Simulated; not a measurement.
# Lu2O6B2, a composed functional: a self-consistent calculation at fixed positions

Program: an electronic-structure code (development build), plane waves with its own PAW datasets. The cell is strained, with displaced atoms. It was generated, and needn't be a real material.

## Input

Lengths are in Å, energies in eV and positions fractional. Keys for the starting density, mixing and convergence are left out.

```yaml
crystal:
  lattice:
    - [2.382074, 4.092106, 0.093943]
    - [-2.500281, 4.160352, 0.003821]
    - [-2.361797, 1.471586, 5.229369]
  atoms:
    - { symbol: Lu, position: [0.009757, 0.003517, 0.993329] }
    - { symbol: Lu, position: [0.489312, 0.996331, 0.499883] }
    - { symbol: O, position: [0.989649, 0.771102, 0.747746] }
    - { symbol: O, position: [0.240474, 0.220377, 0.754194] }
    - { symbol: O, position: [0.520153, 0.499093, 0.752511] }
    - { symbol: O, position: [0.016776, 0.230274, 0.252317] }
    - { symbol: O, position: [0.758883, 0.754905, 0.261788] }
    - { symbol: O, position: [0.485793, 0.490546, 0.241993] }
    - { symbol: B, position: [0.258606, 0.500906, 0.73404] }
    - { symbol: B, position: [0.733789, 0.511779, 0.244321] }
kpoints:
  mp_grid: { grid: [5, 5, 4], shift: [0.0, 0.0, 0.0] }
magnetization:
  spin_polarized: false
scf:
  occupations: { method: cold, width: 0.0572 }
  lower_state_search: "off"
hamiltonian:
  pseudopotentials: { kind: paw }
  xc: { exchange: { rpw86: 0.11, b88: 0.89 }, correlation: lyp }
basis:
  ecutwfc: 420
```

## Result

- Free energy: -33266.7437 eV per cell, -3326.6744 eV per atom (its zero depends on the PAW datasets)
- Energy extrapolated to zero smearing: -33266.7437 eV per cell
- Valence electrons: 92
- k-points at the start of the run: 51
- Spin: not polarised

Electrons near each atom are the smooth valence density's integral over a sphere (radii in Å: Lu 1.40, O 0.95, B 1.15). The spheres may overlap, only waves up to 11 Å⁻¹ are summed, and the values aren't ionic charges.

| Atom | Electrons |
|---|---|
| Lu 1 | 23.18 |
| Lu 2 | 23.10 |
| O 3 | 5.97 |
| O 4 | 6.02 |
| O 5 | 6.09 |
| O 6 | 5.98 |
| O 7 | 6.04 |
| O 8 | 6.09 |
| B 9 | 6.22 |
| B 10 | 6.62 |

Long-wave Fourier components of the smooth valence density, as the integral over the cell of the density times exp(-iG·r), in electrons:

| h k l | d, Å | Re | Im |
|---|---|---|---|
| 0 0 1 | 5.254 | -0.20 | 0.85 |
| 0 1 1 | 4.085 | -0.47 | 0.24 |
| 1 0 0 | 4.055 | 0.43 | -2.55 |
| 1 1 0 | 3.966 | 0.68 | -4.10 |
| 0 1 0 | 3.775 | 27.5 | -0.11 |
| 1 1 1 | 3.691 | 28.4 | 1.18 |
| 1 0 -1 | 3.604 | 26.0 | -1.16 |
| 1 0 1 | 2.922 | 42.9 | 0.58 |
| 0 1 2 | 2.862 | 42.2 | 2.25 |
| 1 1 -1 | 2.815 | 41.7 | -1.11 |
| 0 0 2 | 2.627 | 4.67 | 1.63 |
| 0 1 -1 | 2.558 | -0.08 | -2.43 |
| 1 1 2 | 2.535 | -0.07 | -1.95 |
| 1 0 -2 | 2.458 | 0.07 | -3.49 |

This state isn't known to be the ground state.
